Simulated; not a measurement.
# F6TiRb2K, PBE +U: a self-consistent calculation at fixed positions

Program: an electronic-structure code (development build), plane waves with its own PAW datasets. The cell is strained, with displaced atoms. It was generated, and needn't be a real material.

## Input

Lengths are in Å, energies in eV and positions fractional. Keys for the starting density, mixing and convergence are left out.

```yaml
crystal:
  lattice:
    - [-0.008737, 4.471009, 4.468614]
    - [4.462652, -8.8e-05, 4.459966]
    - [4.470499, 4.470208, -0.007935]
  atoms:
    - { symbol: F, position: [0.811511, 0.23283, 0.190217] }
    - { symbol: F, position: [0.220353, 0.782242, 0.207035] }
    - { symbol: F, position: [0.202494, 0.815551, 0.781313] }
    - { symbol: F, position: [0.810372, 0.226143, 0.752515] }
    - { symbol: F, position: [0.208764, 0.217059, 0.803254] }
    - { symbol: F, position: [0.783545, 0.748561, 0.242406] }
    - { symbol: Ti, position: [0.991432, 0.986609, 0.044054] }
    - { symbol: Rb, position: [0.219252, 0.289913, 0.242954] }
    - { symbol: Rb, position: [0.765256, 0.70794, 0.750979] }
    - { symbol: K, position: [0.480794, 0.52418, 0.516831] }
kpoints:
  mp_grid: { grid: [4, 4, 4], shift: [0.0, 0.0, 0.0] }
magnetization:
  spin_polarized: true
scf:
  occupations: { method: fermi_dirac, width: 0.1085 }
hamiltonian:
  pseudopotentials: { kind: paw }
  xc: pbe
  hubbard: { projectors: atomic, sites: [{ species: Ti, l: d, u_eff: 2.28 }] }
basis:
  ecutwfc: 420
```

## Result

- Free energy: -15432.9827 eV per cell, -1543.2983 eV per atom (its zero depends on the PAW datasets)
- Energy extrapolated to zero smearing: -15432.9822 eV per cell
- Valence electrons: 81
- k-points at the start of the run: 36
- Spin: collinear
- Total spin moment of the cell: about 1.0 μB

Electrons near each atom are the smooth valence density's integral over a sphere (radii in Å: F 0.96, Ti 1.40, Rb 1.40, K 1.40). The spheres may overlap, only waves up to 11 Å⁻¹ are summed, and the values aren't ionic charges. The spin moments are the program's own, from other spheres that don't overlap.

| Atom | Electrons | Spin moment, μB |
|---|---|---|
| F 1 | 6.78 | -0.01 |
| F 2 | 6.80 | 0.02 |
| F 3 | 6.73 | 0.00 |
| F 4 | 6.70 | 0.01 |
| F 5 | 6.72 | 0.01 |
| F 6 | 6.73 | 0.01 |
| Ti 7 | 12.28 | 0.62 |
| Rb 8 | 7.45 | 0.00 |
| Rb 9 | 7.45 | 0.00 |
| K 10 | 7.93 | 0.00 |

Eigenvalues of the Hubbard occupation matrices (spin up; spin down):

- Ti 7 3d: 0.20 0.23 0.33 0.38 0.99; 0.16 0.19 0.22 0.32 0.36

Long-wave Fourier components of the smooth valence density, as the integral over the cell of the density times exp(-iG·r), in electrons:

| h k l | d, Å | Re | Im |
|---|---|---|---|
| 1 0 0 | 5.168 | 15.6 | -0.72 |
| 0 0 1 | 5.167 | 10.5 | -1.46 |
| 0 1 0 | 5.155 | 6.16 | 1.35 |
| 1 1 1 | 5.155 | 11.4 | -0.45 |
| 0 1 1 | 4.471 | 18.3 | -2.18 |
| 1 0 1 | 4.471 | 17.4 | -4.01 |
| 1 1 0 | 4.468 | 16.7 | -5.30 |
| 1 0 -1 | 3.166 | 12.8 | 0.87 |
| 1 -1 0 | 3.162 | 12.6 | 0.31 |
| 1 1 2 | 3.161 | 11.6 | -6.43 |
| 2 1 1 | 3.161 | 12.4 | -0.54 |
| 0 1 -1 | 3.160 | 10.6 | -1.52 |
| 1 2 1 | 3.155 | 11.4 | 0.05 |
| 1 -1 -1 | 2.699 | -1.92 | -0.63 |

This state isn't known to be the ground state.
